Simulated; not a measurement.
# BaNd2IrO5, a composed functional: a self-consistent calculation at fixed positions

Program: an electronic-structure code (development build), plane waves with its own PAW datasets. The cell is a known structure type with other elements put in, at an estimated volume. It was generated, and needn't be a real material.

## Input

Lengths are in Å, energies in eV and positions fractional. Keys for the starting density, mixing and convergence are left out.

```yaml
crystal:
  lattice:
    - [0.0, 5.968898, 0.0]
    - [3.852817, 0.0, 0.0]
    - [1.926409, 2.984449, -5.86073]
  atoms:
    - { symbol: Ba, position: [0.0, 0.0, 0.0] }
    - { symbol: Nd, position: [0.7023, 0.2023, 0.5954] }
    - { symbol: Nd, position: [0.2977, 0.7977, 0.4046] }
    - { symbol: Ir, position: [0.5, 0.5, 0.0] }
    - { symbol: O, position: [0.112, 0.356, 0.288] }
    - { symbol: O, position: [0.6, 0.356, 0.288] }
    - { symbol: O, position: [0.888, 0.644, 0.712] }
    - { symbol: O, position: [0.4, 0.644, 0.712] }
    - { symbol: O, position: [0.5, 0.0, 0.0] }
kpoints:
  mp_grid: { grid: [4, 5, 3], shift: [0.0, 0.0, 0.5] }
magnetization:
  spin_polarized: false
scf:
  occupations: { method: fermi_dirac }
  lower_state_search: standard
hamiltonian:
  pseudopotentials: { kind: paw }
  xc: { exchange: r2scan, correlation: pbe }
basis:
  ecutwfc: 500
```

## Result

- Free energy: -35446.6240 eV per cell, -3938.5138 eV per atom (its zero depends on the PAW datasets)
- Energy extrapolated to zero smearing: -35446.2892 eV per cell
- Valence electrons: 85
- k-points at the start of the run: 31
- Spin: not polarised

Electrons near each atom are the smooth valence density's integral over a sphere (radii in Å: Ba 1.40, Nd 1.40, Ir 1.40, O 0.95). The spheres may overlap, only waves up to 11 Å⁻¹ are summed, and the values aren't ionic charges.

| Atom | Electrons |
|---|---|
| Ba 1 | 7.36 |
| Nd 2 | 11.63 |
| Nd 3 | 11.63 |
| Ir 4 | 16.34 |
| O 5 | 5.68 |
| O 6 | 5.68 |
| O 7 | 5.68 |
| O 8 | 5.68 |
| O 9 | 5.95 |

Long-wave Fourier components of the smooth valence density, as its integral over the cell times exp(-iG·r), in electrons:

| h k l | d, Å | Re | Im |
|---|---|---|---|
| 0 0 1 | 5.861 | 3.70 | 0.00 |
| 1 0 0 | 5.319 | -19.6 | 0.00 |
| 1 0 1 | 5.319 | -19.6 | 0.00 |
| 0 1 0 | 3.660 | -9.67 | 0.00 |
| 0 1 1 | 3.660 | -9.67 | 0.00 |
| 1 0 2 | 3.269 | 0.59 | 0.00 |
| 1 0 -1 | 3.269 | 0.59 | 0.00 |
| 1 1 1 | 3.237 | -4.05 | 0.00 |
| 1 -1 0 | 3.237 | -4.05 | 0.00 |
| 2 0 1 | 2.984 | 12.7 | 0.00 |
| 0 0 2 | 2.930 | 6.19 | 0.00 |
| 1 1 0 | 2.834 | 18.0 | 0.00 |
| 1 1 2 | 2.834 | 18.0 | 0.00 |
| 1 -1 1 | 2.834 | 18.0 | 0.00 |

This state isn't known to be the ground state.
